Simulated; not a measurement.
# ReBr6K2, r2SCAN: a self-consistent calculation at fixed positions

Program: an electronic-structure code (development build), plane waves with its own PAW datasets. The cell is a slab in vacuum. It was generated, and needn't be a real material.

## Input

Lengths are in Å, energies in eV and positions fractional. Keys for the starting density, mixing and convergence are left out.

```yaml
crystal:
  lattice:
    - [7.17196, 0.0, 0.0]
    - [3.063199, 6.445892, 0.0]
    - [0.0, 0.0, 16.765119]
  atoms:
    - { symbol: Re, position: [0.290164, 0.323567, 0.301785] }
    - { symbol: Br, position: [0.447707, 0.481923, 0.235769] }
    - { symbol: Br, position: [0.79333, 0.295868, 0.026842] }
    - { symbol: Br, position: [0.784564, 0.787812, 0.046695] }
    - { symbol: Br, position: [0.490837, 0.978631, 0.229025] }
    - { symbol: Br, position: [0.319632, 0.751895, 0.033256] }
    - { symbol: Br, position: [0.984253, 0.435288, 0.232317] }
    - { symbol: K, position: [0.288824, 0.304946, 0.051575] }
    - { symbol: K, position: [0.961603, 0.971156, 0.219843] }
kpoints:
  mp_grid: { grid: [3, 3, 1], shift: [0.5, 0.0, 0.0] }
magnetization:
  spin_polarized: false
scf:
  occupations: { method: gaussian, width: 0.0387 }
  lower_state_search: "off"
hamiltonian:
  pseudopotentials: { kind: paw }
  xc: r2scan
basis:
  ecutwfc: 500
```

## Result

- Free energy: -30724.6736 eV per cell, -3413.8526 eV per atom (its zero depends on the PAW datasets)
- Energy extrapolated to zero smearing: -30724.6631 eV per cell
- Valence electrons: 75
- k-points at the start of the run: 5
- Spin: not polarised

Electrons near each atom are the smooth valence density's integral over a sphere (radii in Å: Re 1.40, Br 1.40, K 1.40). The spheres may overlap, only waves up to 11 Å⁻¹ are summed, and the values aren't ionic charges.

| Atom | Electrons |
|---|---|
| Re 1 | 13.71 |
| Br 2 | 6.30 |
| Br 3 | 5.91 |
| Br 4 | 5.88 |
| Br 5 | 6.06 |
| Br 6 | 5.92 |
| Br 7 | 6.22 |
| K 8 | 7.78 |
| K 9 | 7.78 |

Long-wave Fourier components of the smooth valence density, as the integral over the cell of the density times exp(-iG·r), in electrons:

| h k l | d, Å | Re | Im |
|---|---|---|---|
| 0 0 1 | 16.765 | 27.7 | -49.9 |
| 0 0 2 | 8.383 | -13.0 | -12.0 |
| 1 0 0 | 6.478 | -2.98 | -13.5 |
| 0 1 0 | 6.446 | -6.43 | -13.4 |
| 1 1 0 | 6.048 | -9.44 | 10.9 |
| 1 0 1 | 6.042 | -11.8 | 4.89 |
| 1 0 -1 | 6.042 | 12.8 | 1.20 |
| 0 1 1 | 6.016 | -11.5 | 6.63 |
| 0 1 -1 | 6.016 | 12.2 | -1.45 |
| 1 1 1 | 5.689 | 12.9 | 7.82 |
| 1 1 -1 | 5.689 | -7.58 | -10.6 |
| 0 0 3 | 5.588 | 17.7 | 12.2 |
| 1 0 2 | 5.126 | 5.55 | 5.86 |
| 1 0 -2 | 5.126 | -5.85 | 10.9 |

This state isn't known to be the ground state.
